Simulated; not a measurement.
# O7Be4Te, PBE: a self-consistent calculation at fixed positions

Program: an electronic-structure code (development build), plane waves with its own PAW datasets. The cell is a slab in vacuum. It was generated, and needn't be a real material.

## Input

Lengths are in Å, energies in eV and positions fractional. Keys for the starting density, mixing and convergence are left out.

```yaml
crystal:
  lattice:
    - [5.253198, 0.0, 0.0]
    - [2.378961, -4.667431, 0.0]
    - [0.0, 0.0, 19.94518887]
  atoms:
    - { symbol: O, position: [0.841336, 0.860292, 0.46016113] }
    - { symbol: O, position: [0.001865, 0.537788, 0.57504029] }
    - { symbol: O, position: [0.040151, 0.023983, 0.57026372] }
    - { symbol: O, position: [0.345247, 0.859165, 0.45895723] }
    - { symbol: O, position: [0.363316, 0.359249, 0.45709884] }
    - { symbol: O, position: [0.844346, 0.365486, 0.4550992] }
    - { symbol: O, position: [0.517214, 0.039122, 0.57407206] }
    - { symbol: Be, position: [0.686853, 0.67949, 0.42495971] }
    - { symbol: Be, position: [0.163916, 0.702458, 0.43266086] }
    - { symbol: Be, position: [0.663929, 0.183865, 0.4379755] }
    - { symbol: Be, position: [0.843432, 0.861988, 0.54200604] }
    - { symbol: Te, position: [0.206271, 0.170845, 0.51635635] }
kpoints:
  mp_grid: { grid: [4, 4, 1], shift: [0.0, 0.5, 0.0] }
magnetization:
  spin_polarized: false
scf:
  occupations: { method: fermi_dirac }
hamiltonian:
  pseudopotentials: { kind: paw }
  xc: pbe
basis:
  ecutwfc: 420
efield:
  axis: 3
  dipole_correction: true
```

## Result

- Free energy: -11322.9224 eV per cell, -943.5769 eV per atom (its zero depends on the PAW datasets)
- Energy extrapolated to zero smearing: -11322.8586 eV per cell
- Valence electrons: 66
- k-points at the start of the run: 8
- Spin: not polarised

Electrons near each atom are the smooth valence density's integral over a sphere (radii in Å: O 0.95, Be 1.31, Te 1.40). The spheres may overlap, only waves up to 11 Å⁻¹ are summed, and the values aren't ionic charges.

| Atom | Electrons |
|---|---|
| O 1 | 5.93 |
| O 2 | 5.55 |
| O 3 | 5.79 |
| O 4 | 5.90 |
| O 5 | 5.91 |
| O 6 | 5.80 |
| O 7 | 5.73 |
| Be 8 | 3.42 |
| Be 9 | 3.64 |
| Be 10 | 4.49 |
| Be 11 | 4.13 |
| Te 12 | 15.54 |

Long-wave Fourier components of the smooth valence density, as the integral over the cell of the density times exp(-iG·r), in electrons:

| h k l | d, Å | Re | Im |
|---|---|---|---|
| 0 0 1 | 19.945 | -61.8 | 1.62 |
| 0 0 2 | 9.973 | 50.4 | -2.44 |
| 0 0 3 | 6.648 | -34.6 | 1.74 |
| 0 0 4 | 4.986 | 17.9 | 0.72 |
| 1 0 0 | 4.680 | 8.05 | -10.1 |
| 0 1 0 | 4.667 | 11.2 | -9.69 |
| 1 0 1 | 4.556 | -5.65 | 13.0 |
| 1 0 -1 | 4.556 | -9.30 | 7.05 |
| 0 1 1 | 4.545 | -9.16 | 12.8 |
| 0 1 -1 | 4.545 | -12.1 | 6.23 |
| 1 1 0 | 4.473 | -13.1 | -5.49 |
| 1 1 1 | 4.365 | 12.5 | 1.90 |
| 1 1 -1 | 4.365 | 12.1 | 9.22 |
| 1 0 2 | 4.237 | 2.52 | -15.1 |

This state isn't known to be the ground state.
